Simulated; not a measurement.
# SeLu, a composed functional: a self-consistent calculation at fixed positions

Program: an electronic-structure code (development build), plane waves with its own PAW datasets. The cell is strained, with displaced atoms. It was generated, and needn't be a real material.

## Input

Lengths are in Å, energies in eV and positions fractional. Keys for the starting density, mixing and convergence are left out.

```yaml
crystal:
  lattice:
    - [-0.009414, 2.754349, 2.72088]
    - [2.798198, -0.033713, 2.745179]
    - [2.770294, 2.750744, -0.005809]
  atoms:
    - { symbol: Se, position: [0.61158, 0.457914, 0.464419] }
    - { symbol: Lu, position: [3.5e-05, 0.975428, 0.069326] }
kpoints:
  mp_grid: { grid: [6, 6, 6], shift: [0.5, 0.5, 0.0] }
magnetization:
  spin_polarized: false
scf:
  occupations: { method: cold, width: 0.1164 }
  lower_state_search: "off"
hamiltonian:
  pseudopotentials: { kind: paw }
  xc: { exchange: { rpw86: 0.53, rpbe: 0.47 }, correlation: pbe }
basis:
  ecutwfc: 420
```

## Result

- Free energy: -20267.1439 eV per cell, -10133.5720 eV per atom (its zero depends on the PAW datasets)
- Energy extrapolated to zero smearing: -20267.1445 eV per cell
- Valence electrons: 41
- k-points at the start of the run: 108
- Spin: not polarised

Electrons near each atom are the smooth valence density's integral over a sphere (radii in Å: Se 1.40, Lu 1.40). The spheres may overlap, only waves up to 11 Å⁻¹ are summed, and the values aren't ionic charges.

| Atom | Electrons |
|---|---|
| Se 1 | 15.44 |
| Lu 2 | 23.16 |

Long-wave Fourier components of the smooth valence density, as its integral over the cell times exp(-iG·r), in electrons:

| h k l | d, Å | Re | Im |
|---|---|---|---|
| 0 1 0 | 3.225 | 6.64 | -0.25 |
| 1 0 0 | 3.187 | 9.16 | 7.38 |
| 0 0 1 | 3.183 | 5.07 | -10.1 |
| 1 1 1 | 3.173 | 5.96 | -2.53 |
| 0 1 1 | 2.789 | 25.0 | 0.28 |
| 1 0 1 | 2.769 | 24.0 | -11.7 |
| 1 1 0 | 2.736 | 25.3 | -1.82 |
| 1 -1 0 | 1.978 | 16.6 | -8.26 |
| 1 2 1 | 1.959 | 19.7 | -1.15 |
| 0 1 -1 | 1.957 | 17.8 | 7.12 |
| 1 1 2 | 1.952 | 16.8 | -7.94 |
| 1 0 -1 | 1.946 | 15.6 | -0.94 |
| 2 1 1 | 1.936 | 16.2 | -9.36 |
| 0 2 1 | 1.689 | 5.49 | -5.63 |

This state isn't known to be the ground state.
